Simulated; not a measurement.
# Cd8Ni2La2, r2SCAN with spin-orbit coupling: a self-consistent calculation at fixed positions

Program: an electronic-structure code (development build), plane waves with its own PAW datasets. The cell is a known structure type with other elements put in, at an estimated volume. It was generated, and needn't be a real material.

## Input

Lengths are in Å, energies in eV and positions fractional. Keys for the starting density, mixing and convergence are left out.

```yaml
crystal:
  lattice:
    - [4.385398, 0.0, 0.0]
    - [2.192699, -8.265429, 0.0]
    - [0.0, 0.0, -7.065364]
  atoms:
    - { symbol: Cd, position: [0.5, 0.0, 0.0] }
    - { symbol: Cd, position: [0.5, 0.0, 0.5] }
    - { symbol: Ni, position: [0.77329, 0.45342, 0.75] }
    - { symbol: Ni, position: [0.22671, 0.54658, 0.25] }
    - { symbol: Cd, position: [0.31135, 0.3773, 0.9506] }
    - { symbol: Cd, position: [0.68865, 0.6227, 0.4506] }
    - { symbol: Cd, position: [0.68865, 0.6227, 0.0494] }
    - { symbol: Cd, position: [0.31135, 0.3773, 0.5494] }
    - { symbol: La, position: [0.11786, 0.76428, 0.75] }
    - { symbol: La, position: [0.88214, 0.23572, 0.25] }
    - { symbol: Cd, position: [0.92409, 0.15182, 0.75] }
    - { symbol: Cd, position: [0.07591, 0.84818, 0.25] }
kpoints:
  mp_grid: { grid: [4, 2, 3], shift: [0.5, 0.0, 0.0] }
magnetization:
  noncollinear: true
  spin_orbit: true
scf:
  occupations: { method: fermi_dirac, width: 0.0115 }
hamiltonian:
  pseudopotentials: { kind: paw_fr }
  xc: r2scan
basis:
  ecutwfc: 500
```

## Result

- Free energy: -90271.8709 eV per cell, -7522.6559 eV per atom (its zero depends on the PAW datasets)
- Energy extrapolated to zero smearing: -90271.8692 eV per cell
- Valence electrons: 218
- k-points at the start of the run: 8
- Spin: spinor wavefunctions, with every site's spin moment under 0.01 μB

Electrons near each atom are the smooth valence density's integral over a sphere (radii in Å: Cd 1.40, Ni 1.38, La 1.40). The spheres may overlap, only waves up to 11 Å⁻¹ are summed, and the values aren't ionic charges.

| Atom | Electrons |
|---|---|
| Cd 1 | 18.78 |
| Cd 2 | 18.78 |
| Ni 3 | 17.72 |
| Ni 4 | 17.72 |
| Cd 5 | 18.95 |
| Cd 6 | 18.95 |
| Cd 7 | 18.95 |
| Cd 8 | 18.95 |
| La 9 | 8.17 |
| La 10 | 8.17 |
| Cd 11 | 18.84 |
| Cd 12 | 18.84 |

Long-wave Fourier components of the smooth valence density, as its integral over the cell times exp(-iG·r), in electrons:

| h k l | d, Å | Re | Im |
|---|---|---|---|
| 0 1 0 | 8.265 | -26.0 | 0.00 |
| 0 1 1 | 5.371 | 37.4 | 0.00 |
| 0 1 -1 | 5.371 | -37.4 | 0.00 |
| 1 0 0 | 4.239 | -14.1 | 0.00 |
| 1 1 0 | 4.239 | -14.1 | 0.00 |
| 0 2 0 | 4.133 | 37.0 | 0.00 |
| 1 0 1 | 3.635 | -19.1 | 0.00 |
| 1 0 -1 | 3.635 | 19.1 | 0.00 |
| 1 1 1 | 3.635 | 19.1 | 0.00 |
| 1 1 -1 | 3.635 | -19.1 | 0.00 |
| 0 2 1 | 3.567 | -8.11 | 0.00 |
| 0 2 -1 | 3.567 | 8.11 | 0.00 |
| 0 0 2 | 3.533 | 8.86 | 0.00 |
| 1 2 0 | 3.431 | 10.3 | 0.00 |

This state isn't known to be the ground state.
